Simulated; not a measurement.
# Os8, r2SCAN: a self-consistent calculation at fixed positions

Program: an electronic-structure code (development build), plane waves with its own PAW datasets. The cell is strained, with displaced atoms. It was generated, and needn't be a real material.

## Input

Lengths are in Å, energies in eV and positions fractional. Keys for the starting density, mixing and convergence are left out.

```yaml
crystal:
  lattice:
    - [1.355286, 2.342391, -4.331912]
    - [-2.731792, 4.702716, 0.003117]
    - [1.355984, 2.348477, 4.33547]
  atoms:
    - { symbol: Os, position: [0.031588, 0.171017, 0.266113] }
    - { symbol: Os, position: [0.044298, 0.676061, 0.287567] }
    - { symbol: Os, position: [0.535548, 0.171316, 0.781951] }
    - { symbol: Os, position: [0.544811, 0.686857, 0.794205] }
    - { symbol: Os, position: [0.455558, 0.361842, 0.201618] }
    - { symbol: Os, position: [0.453395, 0.82905, 0.19911] }
    - { symbol: Os, position: [0.968442, 0.346459, 0.705621] }
    - { symbol: Os, position: [0.959532, 0.835945, 0.692476] }
kpoints:
  mp_grid: { grid: [4, 4, 4], shift: [0.5, 0.5, 0.0] }
magnetization:
  spin_polarized: false
scf:
  occupations: { method: methfessel_paxton, width: 0.0409 }
  lower_state_search: "off"
hamiltonian:
  pseudopotentials: { kind: paw }
  xc: r2scan
basis:
  ecutwfc: 500
```

## Result

- Free energy: -91180.4664 eV per cell, -11397.5583 eV per atom (its zero depends on the PAW datasets)
- Energy extrapolated to zero smearing: -91180.4660 eV per cell
- Valence electrons: 128
- k-points at the start of the run: 32
- Spin: not polarised

Electrons near each atom are the smooth valence density's integral over a sphere (radii in Å: Os 1.40). The spheres may overlap, only waves up to 11 Å⁻¹ are summed, and the values aren't ionic charges.

| Atom | Electrons |
|---|---|
| Os 1 | 15.23 |
| Os 2 | 15.32 |
| Os 3 | 15.21 |
| Os 4 | 15.30 |
| Os 5 | 15.27 |
| Os 6 | 15.33 |
| Os 7 | 15.24 |
| Os 8 | 15.27 |

Long-wave Fourier components of the smooth valence density, as its integral over the cell times exp(-iG·r), in electrons:

| h k l | d, Å | Re | Im |
|---|---|---|---|
| 0 1 0 | 4.718 | -1.37 | 2.63 |
| 1 0 -1 | 4.334 | -0.89 | 0.05 |
| 0 0 1 | 4.133 | 1.45 | -0.38 |
| 0 1 1 | 4.132 | 0.48 | 0.95 |
| 1 0 0 | 4.131 | 0.42 | -1.04 |
| 1 1 0 | 4.127 | 0.58 | -0.34 |
| 1 -1 -1 | 3.193 | -0.58 | 4.24 |
| 1 1 -1 | 3.191 | 1.17 | 2.39 |
| 1 1 1 | 2.709 | 0.02 | -7.49 |
| 0 1 -1 | 2.597 | -0.68 | -1.74 |
| 1 -1 0 | 2.596 | 0.37 | 1.54 |
| 0 2 1 | 2.595 | -1.25 | -2.26 |
| 1 2 0 | 2.594 | 0.65 | -0.77 |
| 1 -1 -2 | 2.462 | -0.43 | 0.07 |

This state isn't known to be the ground state.
